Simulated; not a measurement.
# Ru5Y, r2SCAN: a self-consistent calculation at fixed positions

Program: an electronic-structure code (development build), plane waves with its own PAW datasets. The cell is a known structure type with other elements put in, then strained and with its atoms displaced. It was generated, and needn't be a real material.

## Input

Lengths are in Å, energies in eV and positions fractional. Keys for the starting density, mixing and convergence are left out.

```yaml
crystal:
  lattice:
    - [5.239444, 0.02388, 0.031095]
    - [-2.599041, 4.531781, -0.021103]
    - [0.025972, -0.005358, 4.370549]
  atoms:
    - { symbol: Ru, position: [0.33219, 0.668953, 0.996847] }
    - { symbol: Ru, position: [0.684933, 0.323512, 0.021555] }
    - { symbol: "Y", position: [0.989997, 0.991894, 0.017373] }
    - { symbol: Ru, position: [0.491608, 0.971796, 0.499482] }
    - { symbol: Ru, position: [0.504048, 0.49136, 0.473258] }
    - { symbol: Ru, position: [0.987245, 0.489598, 0.504571] }
kpoints:
  mp_grid: { grid: [4, 4, 4], shift: [0.5, 0.5, 0.0] }
magnetization:
  spin_polarized: false
scf:
  occupations: { method: fermi_dirac, width: 0.0276 }
  lower_state_search: "off"
hamiltonian:
  pseudopotentials: { kind: paw }
  xc: r2scan
basis:
  ecutwfc: 500
```

## Result

- Free energy: -33312.1191 eV per cell, -5552.0198 eV per atom (its zero depends on the PAW datasets)
- Energy extrapolated to zero smearing: -33312.1025 eV per cell
- Valence electrons: 91
- k-points at the start of the run: 32
- Spin: not polarised

Electrons near each atom are the smooth valence density's integral over a sphere (radii in Å: Ru 1.40, Y 1.40). The spheres may overlap, only waves up to 11 Å⁻¹ are summed, and the values aren't ionic charges.

| Atom | Electrons |
|---|---|
| Ru 1 | 15.24 |
| Ru 2 | 15.27 |
| Y 3 | 8.83 |
| Ru 4 | 15.31 |
| Ru 5 | 15.29 |
| Ru 6 | 15.32 |

Long-wave Fourier components of the smooth valence density, as its integral over the cell times exp(-iG·r), in electrons:

| h k l | d, Å | Re | Im |
|---|---|---|---|
| 1 0 0 | 4.557 | -16.4 | 1.76 |
| 0 1 0 | 4.544 | -17.1 | 0.83 |
| 1 -1 0 | 4.521 | -19.7 | 1.62 |
| 0 0 1 | 4.370 | -5.02 | -4.03 |
| 1 0 1 | 3.168 | 7.95 | 2.08 |
| 1 -1 1 | 3.160 | 2.60 | -1.01 |
| 0 1 -1 | 3.154 | 7.55 | -1.73 |
| 0 1 1 | 3.146 | 4.66 | 0.82 |
| 1 0 -1 | 3.140 | 4.92 | -1.64 |
| 1 -1 -1 | 3.124 | 5.19 | 2.49 |
| 1 1 0 | 2.633 | 13.0 | -2.98 |
| 2 -1 0 | 2.619 | 12.3 | -2.37 |
| 1 -2 0 | 2.612 | 12.8 | 1.38 |
| 2 0 0 | 2.278 | 16.0 | 2.87 |

This state isn't known to be the ground state.
